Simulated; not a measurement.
# CdF2, revPBE: a self-consistent calculation at fixed positions

Program: an electronic-structure code (development build), plane waves with its own PAW datasets. The cell is strained, with displaced atoms. It was generated, and needn't be a real material.

## Input

Lengths are in Å, energies in eV and positions fractional. Keys for the starting density, mixing and convergence are left out.

```yaml
crystal:
  lattice:
    - [0.075109, 2.685463, 2.775993]
    - [2.748244, 0.036781, 2.814322]
    - [2.640664, 2.616212, 0.14436]
  atoms:
    - { symbol: Cd, position: [0.011562, 0.990764, 0.999709] }
    - { symbol: F, position: [0.270103, 0.245725, 0.244026] }
    - { symbol: F, position: [0.756798, 0.74953, 0.748336] }
kpoints:
  mp_grid: { grid: [6, 6, 6], shift: [0.5, 0.0, 0.5] }
magnetization:
  spin_polarized: false
scf:
  occupations: { method: fermi_dirac }
  lower_state_search: "off"
hamiltonian:
  pseudopotentials: { kind: paw }
  xc: revpbe
basis:
  ecutwfc: 420
```

## Result

- Free energy: -9880.8024 eV per cell, -3293.6008 eV per atom (its zero depends on the PAW datasets)
- Energy extrapolated to zero smearing: -9880.8024 eV per cell
- Valence electrons: 34
- k-points at the start of the run: 108
- Spin: not polarised

Electrons near each atom are the smooth valence density's integral over a sphere (radii in Å: Cd 1.40, F 0.96). The spheres may overlap, only waves up to 11 Å⁻¹ are summed, and the values aren't ionic charges.

| Atom | Electrons |
|---|---|
| Cd 1 | 18.61 |
| F 2 | 6.73 |
| F 3 | 6.73 |

Long-wave Fourier components of the smooth valence density, as its integral over the cell times exp(-iG·r), in electrons:

| h k l | d, Å | Re | Im |
|---|---|---|---|
| 1 1 1 | 3.178 | 14.1 | -0.19 |
| 0 1 0 | 3.122 | 13.9 | 0.80 |
| 1 0 0 | 3.065 | 13.2 | -0.95 |
| 0 0 1 | 2.960 | 13.5 | 0.03 |
| 1 1 0 | 2.717 | 2.18 | 0.54 |
| 0 1 1 | 2.652 | 2.08 | 0.34 |
| 1 0 1 | 2.631 | 2.07 | -0.25 |
| 1 2 1 | 1.966 | 17.0 | 0.18 |
| 2 1 1 | 1.929 | 16.5 | -1.76 |
| 1 -1 0 | 1.881 | 16.0 | -1.87 |
| 1 1 2 | 1.855 | 15.8 | -0.25 |
| 0 1 -1 | 1.853 | 15.8 | 0.41 |
| 1 0 -1 | 1.836 | 15.5 | -1.40 |
| 2 2 1 | 1.679 | 7.01 | -0.17 |

This state isn't known to be the ground state.
